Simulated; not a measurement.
# Ag2Te2, r2SCAN: a self-consistent calculation at fixed positions

Program: an electronic-structure code (development build), plane waves with its own PAW datasets. The cell is a known structure type with other elements put in, at an estimated volume. It was generated, and needn't be a real material.

## Input

Lengths are in Å, energies in eV and positions fractional. Keys for the starting density, mixing and convergence are left out.

```yaml
crystal:
  lattice:
    - [3.203045, 0.0, 0.0]
    - [0.0, 4.153626, 0.0]
    - [0.0, 0.0, 7.088029]
  atoms:
    - { symbol: Ag, position: [0.0, 0.5, 0.449] }
    - { symbol: Ag, position: [0.5, 0.0, 0.551] }
    - { symbol: Te, position: [0.0, 0.0, 0.223] }
    - { symbol: Te, position: [0.5, 0.5, 0.777] }
kpoints:
  mp_grid: { grid: [6, 4, 3], shift: [0.5, 0.0, 0.0] }
magnetization:
  spin_polarized: false
scf:
  occupations: { method: fermi_dirac, width: 0.0292 }
  lower_state_search: "off"
hamiltonian:
  pseudopotentials: { kind: paw }
  xc: r2scan
basis:
  ecutwfc: 500
```

## Result

- Free energy: -29196.9641 eV per cell, -7299.2410 eV per atom (its zero depends on the PAW datasets)
- Energy extrapolated to zero smearing: -29196.9614 eV per cell
- Valence electrons: 70
- k-points at the start of the run: 18
- Spin: not polarised

Electrons near each atom are the smooth valence density's integral over a sphere (radii in Å: Ag 1.40, Te 1.40). The spheres may overlap, only waves up to 11 Å⁻¹ are summed, and the values aren't ionic charges.

| Atom | Electrons |
|---|---|
| Ag 1 | 18.40 |
| Ag 2 | 18.40 |
| Te 3 | 14.16 |
| Te 4 | 14.16 |

Long-wave Fourier components of the smooth valence density, as the integral over the cell of the density times exp(-iG·r), in electrons:

| h k l | d, Å | Re | Im |
|---|---|---|---|
| 0 0 1 | 7.088 | -28.3 | 0.00 |
| 0 1 1 | 3.584 | 0.00 | -12.3 |
| 0 1 -1 | 3.584 | 0.00 | 12.3 |
| 0 0 2 | 3.544 | 2.39 | 0.00 |
| 1 0 1 | 2.919 | 0.00 | -25.8 |
| 1 0 -1 | 2.919 | 0.00 | 25.8 |
| 0 1 2 | 2.696 | 0.00 | -19.5 |
| 0 1 -2 | 2.696 | 0.00 | 19.5 |
| 1 1 0 | 2.537 | -6.03 | 0.00 |
| 1 -1 0 | 2.537 | -6.03 | 0.00 |
| 1 1 1 | 2.388 | 22.1 | 0.00 |
| 1 1 -1 | 2.388 | 22.1 | 0.00 |
| 1 -1 1 | 2.388 | 22.1 | 0.00 |
| 1 -1 -1 | 2.388 | 22.1 | 0.00 |

This state isn't known to be the ground state.
